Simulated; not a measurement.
# Cr6Ga2, PBE0: a self-consistent calculation at fixed positions

Program: an electronic-structure code (development build), plane waves with its own PAW datasets. The cell is strained, with displaced atoms. It was generated, and needn't be a real material.

## Input

Lengths are in Å, energies in eV and positions fractional. Keys for the starting density, mixing and convergence are left out.

```yaml
crystal:
  lattice:
    - [4.56435, -0.003708, 0.008815]
    - [-0.003708, 4.573489, -0.007255]
    - [0.008815, -0.007255, 4.568134]
  atoms:
    - { symbol: Cr, position: [0.256765, 0.969802, 0.515068] }
    - { symbol: Cr, position: [0.498504, 0.753837, 0.976545] }
    - { symbol: Cr, position: [0.749326, 0.980202, 0.4896] }
    - { symbol: Cr, position: [0.501911, 0.258601, 0.02012] }
    - { symbol: Cr, position: [0.973761, 0.510735, 0.77462] }
    - { symbol: Cr, position: [0.019584, 0.486881, 0.253643] }
    - { symbol: Ga, position: [0.021174, 0.996532, 0.013058] }
    - { symbol: Ga, position: [0.458826, 0.505975, 0.491403] }
kpoints:
  mp_grid: { grid: [2, 2, 2], shift: [0, 0, 0] }
magnetization:
  spin_polarized: false
scf:
  occupations: { method: fermi_dirac }
hamiltonian:
  pseudopotentials: { kind: paw }
  xc: pbe0
basis:
  ecutwfc: 420
```

## Result

The hybrid ran on the mesh above. Its free energy and density were then corrected to a 4×4×4 mesh, by adding the change that a PBE run showed between the two meshes.

- Free energy: -27821.2074 eV per cell, -3477.6509 eV per atom (its zero depends on the PAW datasets)
- Valence electrons: 110
- k-points at the start of the run: 8
- Spin: not polarised

Electrons near each atom are the smooth valence density's integral over a sphere (radii in Å: Cr 1.40, Ga 1.40). The spheres may overlap, only waves up to 11 Å⁻¹ are summed, and the values aren't ionic charges.

| Atom | Electrons |
|---|---|
| Cr 1 | 14.04 |
| Cr 2 | 14.02 |
| Cr 3 | 13.87 |
| Cr 4 | 13.92 |
| Cr 5 | 13.96 |
| Cr 6 | 14.02 |
| Ga 7 | 12.83 |
| Ga 8 | 12.90 |

Long-wave Fourier components of the smooth valence density, as its integral over the cell times exp(-iG·r), in electrons:

| h k l | d, Å | Re | Im |
|---|---|---|---|
| 0 1 0 | 4.574 | -0.58 | 4.15 |
| 0 0 1 | 4.568 | 1.37 | -1.05 |
| 1 0 0 | 4.564 | -0.51 | -3.75 |
| 0 1 -1 | 3.237 | 2.15 | -3.39 |
| 1 0 1 | 3.235 | -0.71 | 0.76 |
| 1 -1 0 | 3.233 | -1.82 | 1.23 |
| 1 1 0 | 3.228 | -0.30 | 0.47 |
| 0 1 1 | 3.227 | -6.35 | -2.91 |
| 1 0 -1 | 3.223 | 2.21 | 2.17 |
| 1 -1 1 | 2.645 | 2.92 | -5.67 |
| 1 1 1 | 2.637 | 4.19 | -3.90 |
| 1 1 -1 | 2.636 | -5.62 | -2.10 |
| 1 -1 -1 | 2.633 | -2.55 | -3.02 |
| 0 2 0 | 2.287 | 29.5 | 5.82 |

This state isn't known to be the ground state.
